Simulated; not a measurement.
# F6FeNb, PBE: a self-consistent calculation at fixed positions

Program: an electronic-structure code (development build), plane waves with its own PAW datasets. The cell matches entry 1000243 of the Crystallography Open Database, at 1.015 times its volume per atom.

## Input

Lengths are in Å, energies in eV and positions fractional. Keys for the starting density, mixing and convergence are left out.

```yaml
crystal:
  lattice:
    - [2.72313971, 1.57220735, 4.71332622]
    - [-2.72313971, 1.57220735, 4.71332622]
    - [0.0, -3.14441471, 4.71332622]
  atoms:
    - { symbol: F, position: [0.3454, 0.1687, 0.7457] }
    - { symbol: F, position: [0.7457, 0.3454, 0.1687] }
    - { symbol: F, position: [0.1687, 0.7457, 0.3454] }
    - { symbol: F, position: [0.6546, 0.8313, 0.2543] }
    - { symbol: F, position: [0.2543, 0.6546, 0.8313] }
    - { symbol: F, position: [0.8313, 0.2543, 0.6546] }
    - { symbol: Fe, position: [0.0, 0.0, 0.0] }
    - { symbol: Nb, position: [0.5, 0.5, 0.5] }
kpoints:
  mp_grid: { grid: [4, 4, 4], shift: [0.5, 0.5, 0.5] }
magnetization:
  spin_polarized: true
scf:
  occupations: { method: fermi_dirac }
hamiltonian:
  pseudopotentials: { kind: paw }
  xc: pbe
basis:
  ecutwfc: 420
```

## Result

- Free energy: -13887.2285 eV per cell, -1735.9036 eV per atom (its zero depends on the PAW datasets)
- Energy extrapolated to zero smearing: -13887.1366 eV per cell
- Valence electrons: 71
- k-points at the start of the run: 12
- Spin: collinear
- Total spin moment of the cell: about 3.0 μB

Electrons near each atom are the smooth valence density's integral over a sphere (radii in Å: F 0.96, Fe 1.40, Nb 1.40). The spheres may overlap, only waves up to 11 Å⁻¹ are summed, and the values aren't ionic charges. The spin moments are the program's own, from other spheres that don't overlap.

| Atom | Electrons | Spin moment, μB |
|---|---|---|
| F 1 | 6.74 | 0.03 |
| F 2 | 6.74 | 0.03 |
| F 3 | 6.74 | 0.03 |
| F 4 | 6.74 | 0.03 |
| F 5 | 6.74 | 0.03 |
| F 6 | 6.74 | 0.03 |
| Fe 7 | 15.31 | 3.33 |
| Nb 8 | 11.91 | -0.41 |

Long-wave Fourier components of the smooth valence density, as its integral over the cell times exp(-iG·r), in electrons:

| h k l | d, Å | Re | Im |
|---|---|---|---|
| 1 1 1 | 4.713 | 1.77 | 0.00 |
| 0 1 0 | 4.474 | 2.91 | 0.00 |
| 1 0 0 | 4.474 | 2.91 | 0.00 |
| 0 0 1 | 4.474 | 2.91 | 0.00 |
| 1 1 0 | 3.924 | 29.6 | 0.00 |
| 0 1 1 | 3.924 | 29.6 | 0.00 |
| 1 0 1 | 3.924 | 29.6 | 0.00 |
| 1 2 1 | 2.829 | 9.86 | 0.00 |
| 2 1 1 | 2.829 | 9.86 | 0.00 |
| 1 1 2 | 2.829 | 9.86 | 0.00 |
| 1 -1 0 | 2.723 | 3.78 | 0.00 |
| 0 1 -1 | 2.723 | 3.78 | 0.00 |
| 1 0 -1 | 2.723 | 3.78 | 0.00 |
| 2 2 1 | 2.425 | 4.94 | 0.00 |

This state isn't known to be the ground state.
